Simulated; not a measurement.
# Na6P2, a composed functional: a self-consistent calculation at fixed positions

Program: an electronic-structure code (development build), plane waves with its own PAW datasets. The cell is strained, with displaced atoms. It was generated, and needn't be a real material.

## Input

Lengths are in Å, energies in eV and positions fractional. Keys for the starting density, mixing and convergence are left out.

```yaml
crystal:
  lattice:
    - [2.428824, 4.280401, 0.072412]
    - [-2.682689, 4.426971, -0.016648]
    - [0.158064, 0.05714, 8.992011]
  atoms:
    - { symbol: Na, position: [0.985931, 0.003586, 0.249808] }
    - { symbol: Na, position: [0.998824, 0.995054, 0.751063] }
    - { symbol: Na, position: [0.321778, 0.323082, 0.570589] }
    - { symbol: Na, position: [0.681652, 0.656693, 0.076217] }
    - { symbol: Na, position: [0.328247, 0.344869, 0.91926] }
    - { symbol: Na, position: [0.665702, 0.669839, 0.416933] }
    - { symbol: P, position: [0.324321, 0.338119, 0.251136] }
    - { symbol: P, position: [0.663964, 0.672766, 0.757529] }
kpoints:
  mp_grid: { grid: [3, 3, 1], shift: [0, 0, 0] }
magnetization:
  spin_polarized: false
scf:
  occupations: { method: fermi_dirac }
hamiltonian:
  pseudopotentials: { kind: paw }
  xc: { exchange: pbe, correlation: pbe, exx: { coeff: 0.233 } }
basis:
  ecutwfc: 420
```

## Result

The hybrid ran on the mesh above. Its free energy and density were then corrected to a 4×4×2 mesh, by adding the change that a PBE run showed between the two meshes.

- Free energy: -10435.4930 eV per cell, -1304.4366 eV per atom (its zero depends on the PAW datasets)
- Valence electrons: 64
- k-points at the start of the run: 5
- Spin: not polarised

Electrons near each atom are the smooth valence density's integral over a sphere (radii in Å: Na 1.40, P 1.39). The spheres may overlap, only waves up to 11 Å⁻¹ are summed, and the values aren't ionic charges.

| Atom | Electrons |
|---|---|
| Na 1 | 8.30 |
| Na 2 | 8.31 |
| Na 3 | 8.25 |
| Na 4 | 8.26 |
| Na 5 | 8.25 |
| Na 6 | 8.24 |
| P 7 | 4.29 |
| P 8 | 4.28 |

Long-wave Fourier components of the smooth valence density, as its integral over the cell times exp(-iG·r), in electrons:

| h k l | d, Å | Re | Im |
|---|---|---|---|
| 0 0 1 | 8.987 | 0.19 | -0.37 |
| 0 1 0 | 4.517 | -3.88 | 0.07 |
| 0 0 2 | 4.494 | -5.31 | 1.39 |
| 1 1 0 | 4.348 | -4.47 | 0.52 |
| 1 0 0 | 4.293 | -2.01 | 0.52 |
| 0 1 -1 | 4.075 | -7.19 | 0.21 |
| 0 1 1 | 3.998 | 4.91 | 1.06 |
| 1 1 1 | 3.936 | -5.42 | 0.33 |
| 1 0 1 | 3.931 | 7.89 | 0.92 |
| 1 1 -1 | 3.892 | 7.28 | 0.14 |
| 1 0 -1 | 3.820 | -7.32 | 0.82 |
| 0 1 -2 | 3.225 | -18.9 | 0.02 |
| 1 0 2 | 3.163 | -18.4 | -2.21 |
| 0 1 2 | 3.148 | -20.0 | -1.37 |

This state isn't known to be the ground state.
